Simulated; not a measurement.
# N2F6H6Ga2As, PBE: a self-consistent calculation at fixed positions

Program: an electronic-structure code (development build), plane waves with its own PAW datasets. The cell is a crystal's, with a point defect. It was generated, and needn't be a real material.

## Input

Lengths are in Å, energies in eV and positions fractional. Keys for the starting density, mixing and convergence are left out.

```yaml
crystal:
  lattice:
    - [-5.762031, 0.049025, 0.073961]
    - [0.049025, -5.736141, -0.024329]
    - [-0.091506, 2.890108, 5.327977]
  atoms:
    - { symbol: "N", position: [0.763697, 0.341679, 0.182306] }
    - { symbol: "N", position: [0.231148, 0.840277, 0.17992] }
    - { symbol: F, position: [0.727182, 0.966957, 0.421002] }
    - { symbol: F, position: [0.277054, 0.450808, 0.411656] }
    - { symbol: F, position: [0.497756, 0.407258, 0.819438] }
    - { symbol: F, position: [0.491908, 0.907107, 0.821528] }
    - { symbol: H, position: [0.71721, 0.546035, 0.273776] }
    - { symbol: H, position: [0.290066, 0.73084, 0.276828] }
    - { symbol: H, position: [0.289851, 0.050003, 0.277288] }
    - { symbol: H, position: [0.70719, 0.22287, 0.27426] }
    - { symbol: Ga, position: [0.751863, 0.152246, 0.805383] }
    - { symbol: Ga, position: [0.247176, 0.646241, 0.798763] }
    - { symbol: H, position: [0.934198, 0.353419, 0.226834] }
    - { symbol: H, position: [0.059365, 0.868205, 0.234024] }
    - { symbol: F, position: [0.00599, 0.393709, 0.781444] }
    - { symbol: F, position: [0.010015, 0.869662, 0.771825] }
    - { symbol: As, position: [0.21874, 0.250495, 0.041746] }
kpoints:
  mp_grid: { grid: [3, 4, 4], shift: [0.5, 0.5, 0.0] }
magnetization:
  spin_polarized: false
scf:
  occupations: { method: fermi_dirac }
  lower_state_search: "off"
hamiltonian:
  pseudopotentials: { kind: paw }
  xc: pbe
basis:
  ecutwfc: 420
```

## Result

- Free energy: -18135.5307 eV per cell, -1066.7959 eV per atom (its zero depends on the PAW datasets)
- Energy extrapolated to zero smearing: -18135.4448 eV per cell
- Valence electrons: 99
- k-points at the start of the run: 24
- Spin: not polarised

Electrons near each atom are the smooth valence density's integral over a sphere (radii in Å: N 1.02, F 0.96, H 0.66, Ga 1.40, As 1.40). The spheres may overlap, only waves up to 11 Å⁻¹ are summed, and the values aren't ionic charges.

| Atom | Electrons |
|---|---|
| N 1 | 5.41 |
| N 2 | 5.36 |
| F 3 | 6.65 |
| F 4 | 6.71 |
| F 5 | 6.70 |
| F 6 | 6.71 |
| H 7 | 0.85 |
| H 8 | 0.80 |
| H 9 | 0.81 |
| H 10 | 0.78 |
| Ga 11 | 12.20 |
| Ga 12 | 12.49 |
| H 13 | 1.00 |
| H 14 | 0.95 |
| F 15 | 6.72 |
| F 16 | 6.71 |
| As 17 | 13.98 |

Long-wave Fourier components of the smooth valence density, as its integral over the cell times exp(-iG·r), in electrons:

| h k l | d, Å | Re | Im |
|---|---|---|---|
| 1 0 0 | 5.760 | 2.43 | -13.8 |
| 0 0 1 | 5.314 | 19.5 | 23.0 |
| 0 1 -1 | 5.064 | 3.73 | -11.3 |
| 0 1 0 | 5.030 | -0.78 | -12.8 |
| 1 0 1 | 3.956 | -0.78 | -10.9 |
| 1 0 -1 | 3.857 | 3.43 | -11.3 |
| 1 -1 1 | 3.855 | -9.45 | -18.9 |
| 1 -1 0 | 3.794 | -10.5 | 18.7 |
| 1 1 0 | 3.784 | 9.55 | 16.1 |
| 1 1 -1 | 3.753 | 10.8 | -22.0 |
| 0 1 -2 | 3.025 | 5.38 | -9.16 |
| 0 1 1 | 3.003 | -4.12 | -10.5 |
| 2 0 0 | 2.880 | -23.0 | -4.15 |
| 0 2 -1 | 2.868 | -23.2 | -1.45 |

This state isn't known to be the ground state.
